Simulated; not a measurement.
# Cu2Te2, r2SCAN with spin-orbit coupling: a self-consistent calculation at fixed positions

Program: an electronic-structure code (development build), plane waves with its own PAW datasets. The cell is strained, with displaced atoms. It was generated, and needn't be a real material.

## Input

Lengths are in Å, energies in eV and positions fractional. Keys for the starting density, mixing and convergence are left out.

```yaml
crystal:
  lattice:
    - [3.146351, -0.021699, -0.003003]
    - [-0.028139, 4.098893, -0.161285]
    - [-0.006645, -0.275228, 6.763093]
  atoms:
    - { symbol: Cu, position: [0.988632, 0.493234, 0.450516] }
    - { symbol: Cu, position: [0.504338, 0.983438, 0.557063] }
    - { symbol: Te, position: [0.991701, 0.998294, 0.224272] }
    - { symbol: Te, position: [0.509949, 0.511102, 0.776335] }
kpoints:
  mp_grid: { grid: [6, 5, 3], shift: [0.5, 0.0, 0.0] }
magnetization:
  noncollinear: true
  spin_orbit: true
scf:
  occupations: { method: methfessel_paxton, width: 0.2018 }
hamiltonian:
  pseudopotentials: { kind: paw_fr }
  xc: r2scan
basis:
  ecutwfc: 500
```

## Result

- Free energy: -27226.1607 eV per cell, -6806.5402 eV per atom (its zero depends on the PAW datasets)
- Energy extrapolated to zero smearing: -27226.1604 eV per cell
- Valence electrons: 70
- k-points at the start of the run: 45
- Spin: spinor wavefunctions, with every site's spin moment under 0.01 μB

Electrons near each atom are the smooth valence density's integral over a sphere (radii in Å: Cu 1.40, Te 1.40). The spheres may overlap, only waves up to 11 Å⁻¹ are summed, and the values aren't ionic charges.

| Atom | Electrons |
|---|---|
| Cu 1 | 18.70 |
| Cu 2 | 18.68 |
| Te 3 | 14.14 |
| Te 4 | 14.17 |

Long-wave Fourier components of the smooth valence density, as its integral over the cell times exp(-iG·r), in electrons:

| h k l | d, Å | Re | Im |
|---|---|---|---|
| 0 0 1 | 6.747 | -29.1 | 0.79 |
| 0 1 0 | 4.089 | -0.05 | 1.94 |
| 0 1 -1 | 3.628 | 1.69 | 10.3 |
| 0 1 1 | 3.379 | -1.09 | -11.0 |
| 0 0 2 | 3.373 | 4.46 | -1.07 |
| 1 0 0 | 3.146 | -0.03 | 2.60 |
| 1 0 -1 | 2.854 | -0.31 | 25.9 |
| 1 0 1 | 2.848 | -0.14 | -28.2 |
| 0 1 -2 | 2.711 | -2.05 | 22.6 |
| 1 -1 0 | 2.510 | -10.7 | 1.76 |
| 0 1 2 | 2.506 | 0.24 | -21.5 |
| 1 1 0 | 2.477 | -10.8 | -3.07 |
| 1 -1 1 | 2.390 | 26.3 | -1.73 |
| 1 1 -1 | 2.364 | 25.2 | 2.88 |

This state isn't known to be the ground state.
